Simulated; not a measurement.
# Ba4Cd2Sb4, r2SCAN: a self-consistent calculation at fixed positions

Program: an electronic-structure code (development build), plane waves with its own PAW datasets. The cell is a known structure type with other elements put in, then strained and with its atoms displaced. It was generated, and needn't be a real material.

## Input

Lengths are in Å, energies in eV and positions fractional. Keys for the starting density, mixing and convergence are left out.

```yaml
crystal:
  lattice:
    - [4.820273, -0.049582, 0.157295]
    - [2.504096, -9.46223, 0.205446]
    - [-0.275822, 0.117331, -8.611438]
  atoms:
    - { symbol: Ba, position: [0.356889, 0.397929, 0.382092] }
    - { symbol: Ba, position: [0.644126, 0.631496, 0.93956] }
    - { symbol: Ba, position: [0.489612, 0.063729, 0.747857] }
    - { symbol: Ba, position: [0.602999, 0.889966, 0.212979] }
    - { symbol: Cd, position: [0.142063, 0.79087, 0.574049] }
    - { symbol: Cd, position: [0.881109, 0.176323, 0.082598] }
    - { symbol: Sb, position: [0.077689, 0.917815, 0.943171] }
    - { symbol: Sb, position: [0.919162, 0.144578, 0.372706] }
    - { symbol: Sb, position: [0.302068, 0.351348, 0.998519] }
    - { symbol: Sb, position: [0.649039, 0.640802, 0.496498] }
kpoints:
  mp_grid: { grid: [4, 2, 2], shift: [0.0, 0.0, 0.5] }
magnetization:
  spin_polarized: false
scf:
  occupations: { method: cold, width: 0.142 }
  lower_state_search: "off"
hamiltonian:
  pseudopotentials: { kind: paw }
  xc: r2scan
basis:
  ecutwfc: 500
```

## Result

- Free energy: -66398.6115 eV per cell, -6639.8612 eV per atom (its zero depends on the PAW datasets)
- Energy extrapolated to zero smearing: -66398.6115 eV per cell
- Valence electrons: 140
- k-points at the start of the run: 8
- Spin: not polarised

Electrons near each atom are the smooth valence density's integral over a sphere (radii in Å: Ba 1.40, Cd 1.40, Sb 1.40). The spheres may overlap, only waves up to 11 Å⁻¹ are summed, and the values aren't ionic charges.

| Atom | Electrons |
|---|---|
| Ba 1 | 7.40 |
| Ba 2 | 7.33 |
| Ba 3 | 7.37 |
| Ba 4 | 7.39 |
| Cd 5 | 18.69 |
| Cd 6 | 18.88 |
| Sb 7 | 13.32 |
| Sb 8 | 13.26 |
| Sb 9 | 13.16 |
| Sb 10 | 13.21 |

Long-wave Fourier components of the smooth valence density, as its integral over the cell times exp(-iG·r), in electrons:

| h k l | d, Å | Re | Im |
|---|---|---|---|
| 0 1 0 | 9.434 | 18.9 | -0.01 |
| 0 0 1 | 8.596 | 6.32 | -8.61 |
| 0 1 -1 | 6.438 | 32.4 | -27.4 |
| 0 1 1 | 6.273 | -13.4 | -27.8 |
| 0 2 0 | 4.717 | -20.6 | -5.13 |
| 1 1 0 | 4.684 | 31.5 | -3.27 |
| 1 0 0 | 4.642 | 14.4 | 0.01 |
| 0 0 2 | 4.298 | 43.1 | -0.36 |
| 1 1 -1 | 4.238 | 3.17 | 8.57 |
| 1 0 -1 | 4.183 | -10.9 | 4.63 |
| 0 2 -1 | 4.181 | 15.9 | 8.83 |
| 0 2 1 | 4.090 | 1.83 | 16.8 |
| 1 1 1 | 3.999 | -8.02 | -0.67 |
| 1 0 1 | 3.993 | 20.9 | -4.96 |

This state isn't known to be the ground state.
